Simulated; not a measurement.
# F6PdNa2, PBE: a self-consistent calculation at fixed positions

Program: an electronic-structure code (development build), plane waves with its own PAW datasets. The cell is a known structure type with other elements put in, at an estimated volume. It was generated, and needn't be a real material.

## Input

Lengths are in Å, energies in eV and positions fractional. Keys for the starting density, mixing and convergence are left out.

```yaml
crystal:
  lattice:
    - [5.295911, 0.0, 0.0]
    - [-2.647956, 4.586396, 0.0]
    - [0.0, 0.0, 4.32325]
  atoms:
    - { symbol: F, position: [0.15, 0.85, 0.24] }
    - { symbol: F, position: [0.15, 0.3, 0.24] }
    - { symbol: F, position: [0.7, 0.85, 0.24] }
    - { symbol: F, position: [0.85, 0.15, 0.76] }
    - { symbol: F, position: [0.3, 0.15, 0.76] }
    - { symbol: F, position: [0.85, 0.7, 0.76] }
    - { symbol: Pd, position: [0.0, 0.0, 0.0] }
    - { symbol: Na, position: [0.6667, 0.3333, 0.7] }
    - { symbol: Na, position: [0.3333, 0.6667, 0.3] }
kpoints:
  mp_grid: { grid: [4, 4, 4], shift: [0.0, 0.0, 0.0] }
magnetization:
  spin_polarized: false
scf:
  occupations: { method: gaussian, width: 0.1383 }
  lower_state_search: "off"
hamiltonian:
  pseudopotentials: { kind: paw }
  xc: pbe
basis:
  ecutwfc: 420
```

## Result

- Free energy: -14786.7915 eV per cell, -1642.9768 eV per atom (its zero depends on the PAW datasets)
- Energy extrapolated to zero smearing: -14786.7915 eV per cell
- Valence electrons: 78
- k-points at the start of the run: 24
- Spin: not polarised

Electrons near each atom are the smooth valence density's integral over a sphere (radii in Å: F 0.96, Pd 1.40, Na 1.40). The spheres may overlap, only waves up to 11 Å⁻¹ are summed, and the values aren't ionic charges.

| Atom | Electrons |
|---|---|
| F 1 | 6.94 |
| F 2 | 6.94 |
| F 3 | 6.94 |
| F 4 | 6.94 |
| F 5 | 6.94 |
| F 6 | 6.94 |
| Pd 7 | 21.08 |
| Na 8 | 10.91 |
| Na 9 | 10.91 |

Long-wave Fourier components of the smooth valence density, as its integral over the cell times exp(-iG·r), in electrons:

| h k l | d, Å | Re | Im |
|---|---|---|---|
| 1 0 0 | 4.586 | 17.8 | 0.00 |
| 0 1 0 | 4.586 | 17.8 | 0.00 |
| 1 -1 0 | 4.586 | 17.8 | 0.00 |
| 0 0 1 | 4.323 | 11.7 | 0.00 |
| 0 1 1 | 3.146 | 33.2 | 0.00 |
| 0 1 -1 | 3.146 | -4.44 | 0.00 |
| 1 0 1 | 3.146 | -4.44 | 0.00 |
| 1 0 -1 | 3.146 | 33.2 | 0.00 |
| 1 -1 1 | 3.146 | 33.2 | 0.00 |
| 1 -1 -1 | 3.146 | -4.43 | 0.00 |
| 1 1 0 | 2.648 | 13.5 | 0.00 |
| 1 -2 0 | 2.648 | 13.5 | 0.00 |
| 2 -1 0 | 2.648 | 13.5 | 0.00 |
| 2 0 0 | 2.293 | -10.2 | 0.00 |

This state isn't known to be the ground state.
